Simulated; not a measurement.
# PtGa2S4, PBE: a self-consistent calculation at fixed positions

Program: an electronic-structure code (development build), plane waves with its own PAW datasets. The cell is a known structure type with other elements put in, at an estimated volume. It was generated, and needn't be a real material.

## Input

Lengths are in Å, energies in eV and positions fractional. Keys for the starting density, mixing and convergence are left out.

```yaml
crystal:
  lattice:
    - [3.699661, 0.0, 0.0]
    - [-1.84983, 3.204003, 0.0]
    - [0.0, 0.0, 12.206652]
  atoms:
    - { symbol: Pt, position: [0.0, 0.0, 0.5] }
    - { symbol: Ga, position: [0.3333, 0.6667, 0.2092] }
    - { symbol: Ga, position: [0.6667, 0.3333, 0.7908] }
    - { symbol: S, position: [0.3333, 0.6667, 0.8694] }
    - { symbol: S, position: [0.6667, 0.3333, 0.1306] }
    - { symbol: S, position: [0.3333, 0.6667, 0.3927] }
    - { symbol: S, position: [0.6667, 0.3333, 0.6073] }
kpoints:
  mp_grid: { grid: [6, 6, 2], shift: [0.0, 0.0, 0.0] }
magnetization:
  spin_polarized: false
scf:
  occupations: { method: fermi_dirac }
  lower_state_search: "off"
hamiltonian:
  pseudopotentials: { kind: paw }
  xc: pbe
basis:
  ecutwfc: 420
```

## Result

- Free energy: -23700.1555 eV per cell, -3385.7365 eV per atom (its zero depends on the PAW datasets)
- Energy extrapolated to zero smearing: -23700.0742 eV per cell
- Valence electrons: 68
- k-points at the start of the run: 26
- Spin: not polarised

Electrons near each atom are the smooth valence density's integral over a sphere (radii in Å: Pt 1.40, Ga 1.40, S 1.32). The spheres may overlap, only waves up to 11 Å⁻¹ are summed, and the values aren't ionic charges.

| Atom | Electrons |
|---|---|
| Pt 1 | 16.97 |
| Ga 2 | 12.29 |
| Ga 3 | 12.29 |
| S 4 | 5.37 |
| S 5 | 5.37 |
| S 6 | 5.43 |
| S 7 | 5.43 |

Long-wave Fourier components of the smooth valence density, as its integral over the cell times exp(-iG·r), in electrons:

| h k l | d, Å | Re | Im |
|---|---|---|---|
| 0 0 1 | 12.207 | -12.2 | 0.00 |
| 0 0 2 | 6.103 | -2.92 | 0.00 |
| 0 0 3 | 4.069 | -30.3 | 0.00 |
| 0 1 0 | 3.204 | -3.72 | 0.00 |
| 1 0 0 | 3.204 | -3.72 | 0.00 |
| 1 -1 0 | 3.204 | -3.73 | 0.00 |
| 0 1 1 | 3.099 | 1.50 | 0.00 |
| 0 1 -1 | 3.099 | -28.1 | 0.00 |
| 1 0 1 | 3.099 | -28.1 | 0.00 |
| 1 0 -1 | 3.099 | 1.50 | 0.00 |
| 1 -1 1 | 3.099 | 1.49 | 0.00 |
| 1 -1 -1 | 3.099 | -28.1 | 0.00 |
| 0 0 4 | 3.052 | 10.3 | 0.00 |
| 0 1 2 | 2.837 | 17.0 | 0.00 |

This state isn't known to be the ground state.
